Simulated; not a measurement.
# Mn4Si4, a composed functional: a self-consistent calculation at fixed positions

Program: an electronic-structure code (development build), plane waves with its own PAW datasets. The cell is strained, with displaced atoms. It was generated, and needn't be a real material.

## Input

Lengths are in Å, energies in eV and positions fractional. Keys for the starting density, mixing and convergence are left out.

```yaml
crystal:
  lattice:
    - [4.543133, -0.050734, -0.081484]
    - [-0.050734, 4.484917, -0.024526]
    - [-0.081484, -0.024526, 4.474572]
  atoms:
    - { symbol: Mn, position: [0.152987, 0.134927, 0.133452] }
    - { symbol: Mn, position: [0.363364, 0.861232, 0.629808] }
    - { symbol: Mn, position: [0.624156, 0.349383, 0.869485] }
    - { symbol: Mn, position: [0.85439, 0.629933, 0.363789] }
    - { symbol: Si, position: [0.844672, 0.848043, 0.83388] }
    - { symbol: Si, position: [0.648884, 0.142343, 0.345669] }
    - { symbol: Si, position: [0.349628, 0.652864, 0.147423] }
    - { symbol: Si, position: [0.156382, 0.358061, 0.654416] }
kpoints:
  mp_grid: { grid: [2, 2, 2], shift: [0, 0, 0] }
magnetization:
  spin_polarized: false
scf:
  occupations: { method: cold, width: 0.0102 }
hamiltonian:
  pseudopotentials: { kind: paw }
  xc: { preset: r2scan0, exx: 0.108 }
basis:
  ecutwfc: 500
```

## Result

The hybrid ran on the mesh above. Its free energy and density were then corrected to a 4×4×4 mesh, by adding the change that an r2SCAN run showed between the two meshes.

- Free energy: -18167.4258 eV per cell, -2270.9282 eV per atom (its zero depends on the PAW datasets)
- Valence electrons: 76
- k-points at the start of the run: 8
- Spin: not polarised

Electrons near each atom are the smooth valence density's integral over a sphere (radii in Å: Mn 1.40, Si 1.40). The spheres may overlap, only waves up to 11 Å⁻¹ are summed, and the values aren't ionic charges.

| Atom | Electrons |
|---|---|
| Mn 1 | 15.29 |
| Mn 2 | 15.35 |
| Mn 3 | 15.31 |
| Mn 4 | 15.28 |
| Si 5 | 3.99 |
| Si 6 | 4.05 |
| Si 7 | 4.03 |
| Si 8 | 4.02 |

Long-wave Fourier components of the smooth valence density, as its integral over the cell times exp(-iG·r), in electrons:

| h k l | d, Å | Re | Im |
|---|---|---|---|
| 1 0 0 | 4.540 | -2.49 | -1.06 |
| 0 1 0 | 4.484 | 0.45 | -0.66 |
| 0 0 1 | 4.472 | 0.04 | -0.35 |
| 1 0 -1 | 3.245 | -0.92 | 17.3 |
| 1 -1 0 | 3.227 | -0.04 | -20.2 |
| 0 1 -1 | 3.185 | 0.27 | -20.8 |
| 1 1 0 | 3.155 | -1.06 | -18.0 |
| 0 1 1 | 3.148 | 0.73 | -19.4 |
| 1 0 1 | 3.130 | -0.39 | -18.8 |
| 1 -1 -1 | 2.639 | 12.6 | 13.7 |
| 1 1 -1 | 2.619 | 12.7 | -13.5 |
| 1 -1 1 | 2.595 | 10.1 | -15.7 |
| 1 1 1 | 2.538 | 8.43 | 16.9 |
| 2 0 0 | 2.270 | -6.50 | 0.14 |

This state isn't known to be the ground state.
